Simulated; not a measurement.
# Co4Se8, PBE: a self-consistent calculation at fixed positions

Program: an electronic-structure code (development build), plane waves with its own PAW datasets. The cell is a known structure type with other elements put in, then strained and with its atoms displaced. It was generated, and needn't be a real material.

## Input

Lengths are in Å, energies in eV and positions fractional. Keys for the starting density, mixing and convergence are left out.

```yaml
crystal:
  lattice:
    - [5.947369, 0.051204, -0.143332]
    - [0.051204, 5.856204, -0.091427]
    - [-0.143332, -0.091427, 6.047129]
  atoms:
    - { symbol: Co, position: [0.988328, 0.040816, 0.038375] }
    - { symbol: Co, position: [0.493853, 0.981744, 0.497391] }
    - { symbol: Co, position: [0.514115, 0.510784, 0.000728] }
    - { symbol: Co, position: [0.017024, 0.475876, 0.508037] }
    - { symbol: Se, position: [0.3364, 0.396864, 0.366869] }
    - { symbol: Se, position: [0.117614, 0.66062, 0.840794] }
    - { symbol: Se, position: [0.856535, 0.154145, 0.634992] }
    - { symbol: Se, position: [0.682517, 0.83881, 0.08928] }
    - { symbol: Se, position: [0.652302, 0.634652, 0.62015] }
    - { symbol: Se, position: [0.867495, 0.331966, 0.126923] }
    - { symbol: Se, position: [0.165162, 0.851681, 0.353967] }
    - { symbol: Se, position: [0.355156, 0.164361, 0.847735] }
kpoints:
  mp_grid: { grid: [3, 3, 3], shift: [0.5, 0.5, 0.0] }
magnetization:
  spin_polarized: false
scf:
  occupations: { method: fermi_dirac }
  lower_state_search: "off"
hamiltonian:
  pseudopotentials: { kind: paw }
  xc: pbe
basis:
  ecutwfc: 420
```

## Result

- Free energy: -64256.5207 eV per cell, -5354.7101 eV per atom (its zero depends on the PAW datasets)
- Energy extrapolated to zero smearing: -64256.3469 eV per cell
- Valence electrons: 196
- k-points at the start of the run: 14
- Spin: not polarised

Electrons near each atom are the smooth valence density's integral over a sphere (radii in Å: Co 1.39, Se 1.40). The spheres may overlap, only waves up to 11 Å⁻¹ are summed, and the values aren't ionic charges.

| Atom | Electrons |
|---|---|
| Co 1 | 17.54 |
| Co 2 | 16.73 |
| Co 3 | 16.81 |
| Co 4 | 17.16 |
| Se 5 | 15.09 |
| Se 6 | 14.96 |
| Se 7 | 14.99 |
| Se 8 | 15.12 |
| Se 9 | 14.98 |
| Se 10 | 15.57 |
| Se 11 | 15.04 |
| Se 12 | 14.91 |

Long-wave Fourier components of the smooth valence density, as the integral over the cell of the density times exp(-iG·r), in electrons:

| h k l | d, Å | Re | Im |
|---|---|---|---|
| 0 0 1 | 6.040 | -0.51 | 1.19 |
| 1 0 0 | 5.942 | 5.96 | 1.25 |
| 0 1 0 | 5.854 | -4.32 | -2.20 |
| 1 0 -1 | 4.340 | 5.19 | 13.9 |
| 0 1 -1 | 4.268 | 3.36 | 0.37 |
| 1 1 0 | 4.204 | 1.84 | -5.94 |
| 0 1 1 | 4.141 | 4.78 | -4.75 |
| 1 0 1 | 4.139 | -0.34 | 6.62 |
| 1 -1 0 | 4.136 | 2.49 | 11.1 |
| 1 1 -1 | 3.543 | 30.6 | 10.0 |
| 1 -1 -1 | 3.432 | 28.5 | 2.74 |
| 1 -1 1 | 3.394 | 41.5 | -5.14 |
| 1 1 1 | 3.365 | 25.0 | -8.60 |
| 0 0 2 | 3.020 | 40.7 | -7.76 |

This state isn't known to be the ground state. Spin polarisation was switched off, and a magnetic state may lie much lower.
